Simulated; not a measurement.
# FeSnCu2S4, PBE: a self-consistent calculation at fixed positions

Program: an electronic-structure code (development build), plane waves with its own PAW datasets. The cell matches entry 1011151 of the Crystallography Open Database, at 1.039 times its volume per atom.

## Input

Lengths are in Å, energies in eV and positions fractional. Keys for the starting density, mixing and convergence are left out.

```yaml
crystal:
  lattice:
    - [0.0, 5.52938, 0.0]
    - [5.52938, 0.0, 0.0]
    - [2.76469, 2.76469, -5.430641]
  atoms:
    - { symbol: Fe, position: [0.0, 0.0, 0.0] }
    - { symbol: Sn, position: [0.5, 0.5, 0.0] }
    - { symbol: Cu, position: [0.25, 0.75, 0.5] }
    - { symbol: Cu, position: [0.75, 0.25, 0.5] }
    - { symbol: S, position: [0.377, 0.377, 0.736] }
    - { symbol: S, position: [0.623, 0.113, 0.264] }
    - { symbol: S, position: [0.887, 0.887, 0.736] }
    - { symbol: S, position: [0.113, 0.623, 0.264] }
kpoints:
  mp_grid: { grid: [4, 4, 4], shift: [0.0, 0.0, 0.5] }
magnetization:
  spin_polarized: false
scf:
  occupations: { method: fermi_dirac }
  lower_state_search: "off"
hamiltonian:
  pseudopotentials: { kind: paw }
  xc: pbe
basis:
  ecutwfc: 420
```

## Result

- Free energy: -27364.4795 eV per cell, -3420.5599 eV per atom (its zero depends on the PAW datasets)
- Energy extrapolated to zero smearing: -27364.3184 eV per cell
- Valence electrons: 92
- k-points at the start of the run: 11
- Spin: not polarised

Electrons near each atom are the smooth valence density's integral over a sphere (radii in Å: Fe 1.40, Sn 1.40, Cu 1.40, S 1.32). The spheres may overlap, only waves up to 11 Å⁻¹ are summed, and the values aren't ionic charges.

| Atom | Electrons |
|---|---|
| Fe 1 | 15.42 |
| Sn 2 | 12.33 |
| Cu 3 | 18.62 |
| Cu 4 | 18.62 |
| S 5 | 5.39 |
| S 6 | 5.39 |
| S 7 | 5.39 |
| S 8 | 5.39 |

Long-wave Fourier components of the smooth valence density, as its integral over the cell times exp(-iG·r), in electrons:

| h k l | d, Å | Re | Im |
|---|---|---|---|
| 0 0 1 | 5.431 | -10.6 | 0.00 |
| 0 1 0 | 4.928 | 3.31 | 0.00 |
| 0 1 1 | 4.928 | 3.31 | 0.00 |
| 1 0 0 | 4.928 | 3.31 | 0.00 |
| 1 0 1 | 4.928 | 3.31 | 0.00 |
| 1 1 1 | 3.910 | -9.48 | 0.00 |
| 1 -1 0 | 3.910 | -9.48 | 0.00 |
| 1 1 0 | 3.173 | 50.0 | 11.4 |
| 1 1 2 | 3.173 | 50.0 | -11.4 |
| 1 -1 1 | 3.173 | 50.0 | 11.4 |
| 1 -1 -1 | 3.173 | 50.0 | -11.4 |
| 0 1 2 | 3.029 | 3.08 | 0.00 |
| 0 1 -1 | 3.029 | 3.08 | 0.00 |
| 1 0 2 | 3.029 | 3.08 | 0.00 |

This state isn't known to be the ground state.
